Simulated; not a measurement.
# Sb4Ni3Sm2, PBE: a self-consistent calculation at fixed positions

Program: an electronic-structure code (development build), plane waves with its own PAW datasets. The cell is a crystal's, with a point defect. It was generated, and needn't be a real material.

## Input

Lengths are in Å, energies in eV and positions fractional. Keys for the starting density, mixing and convergence are left out.

```yaml
crystal:
  lattice:
    - [-2.154792, 6.463329, 4.946859]
    - [4.232531, -0.01451, -0.014564]
    - [2.125773, 2.09894, -4.887127]
  atoms:
    - { symbol: Sb, position: [0.183671, 0.320281, 0.446614] }
    - { symbol: Sb, position: [0.686195, 0.358552, 0.966666] }
    - { symbol: Sb, position: [0.319486, 0.570881, 0.134437] }
    - { symbol: Sb, position: [0.791561, 0.586924, 0.580445] }
    - { symbol: Ni, position: [0.339646, 0.199078, 0.86387] }
    - { symbol: Ni, position: [0.882492, 0.295975, 0.342959] }
    - { symbol: Ni, position: [0.631219, 0.795764, 0.107519] }
    - { symbol: Sm, position: [0.017663, 0.999588, 0.944864] }
    - { symbol: Sm, position: [0.502002, 0.00854, 0.523171] }
kpoints:
  mp_grid: { grid: [3, 5, 4], shift: [0.0, 0.5, 0.0] }
magnetization:
  spin_polarized: false
scf:
  occupations: { method: fermi_dirac }
  lower_state_search: "off"
hamiltonian:
  pseudopotentials: { kind: paw }
  xc: pbe
basis:
  ecutwfc: 420
```

## Result

- Free energy: -59936.8020 eV per cell, -6659.6447 eV per atom (its zero depends on the PAW datasets)
- Energy extrapolated to zero smearing: -59936.0051 eV per cell
- Valence electrons: 146
- k-points at the start of the run: 31
- Spin: not polarised

Electrons near each atom are the smooth valence density's integral over a sphere (radii in Å: Sb 1.40, Ni 1.38, Sm 1.40). The spheres may overlap, only waves up to 11 Å⁻¹ are summed, and the values aren't ionic charges.

| Atom | Electrons |
|---|---|
| Sb 1 | 13.78 |
| Sb 2 | 13.82 |
| Sb 3 | 13.74 |
| Sb 4 | 13.55 |
| Ni 5 | 17.93 |
| Ni 6 | 17.99 |
| Ni 7 | 18.08 |
| Sm 8 | 13.77 |
| Sm 9 | 13.81 |

Long-wave Fourier components of the smooth valence density, as its integral over the cell times exp(-iG·r), in electrons:

| h k l | d, Å | Re | Im |
|---|---|---|---|
| 1 0 0 | 7.885 | -10.3 | 9.16 |
| 0 0 1 | 5.155 | 11.6 | -10.0 |
| 1 0 -1 | 4.894 | -19.9 | 1.17 |
| 2 0 0 | 3.942 | -15.9 | 8.96 |
| 1 0 1 | 3.902 | -4.39 | -7.75 |
| 1 -1 -1 | 3.894 | -15.6 | -16.8 |
| 0 1 0 | 3.875 | -3.84 | -22.7 |
| 1 -1 0 | 3.726 | 9.01 | 6.47 |
| 0 1 1 | 3.715 | 14.7 | 21.9 |
| 2 0 -1 | 3.580 | 0.04 | -12.9 |
| 2 -1 -1 | 3.304 | -9.07 | -16.6 |
| 1 1 0 | 3.274 | -20.4 | -18.9 |
| 2 -1 0 | 3.020 | 11.2 | -15.8 |
| 1 1 1 | 3.000 | 13.4 | 0.06 |

This state isn't known to be the ground state.
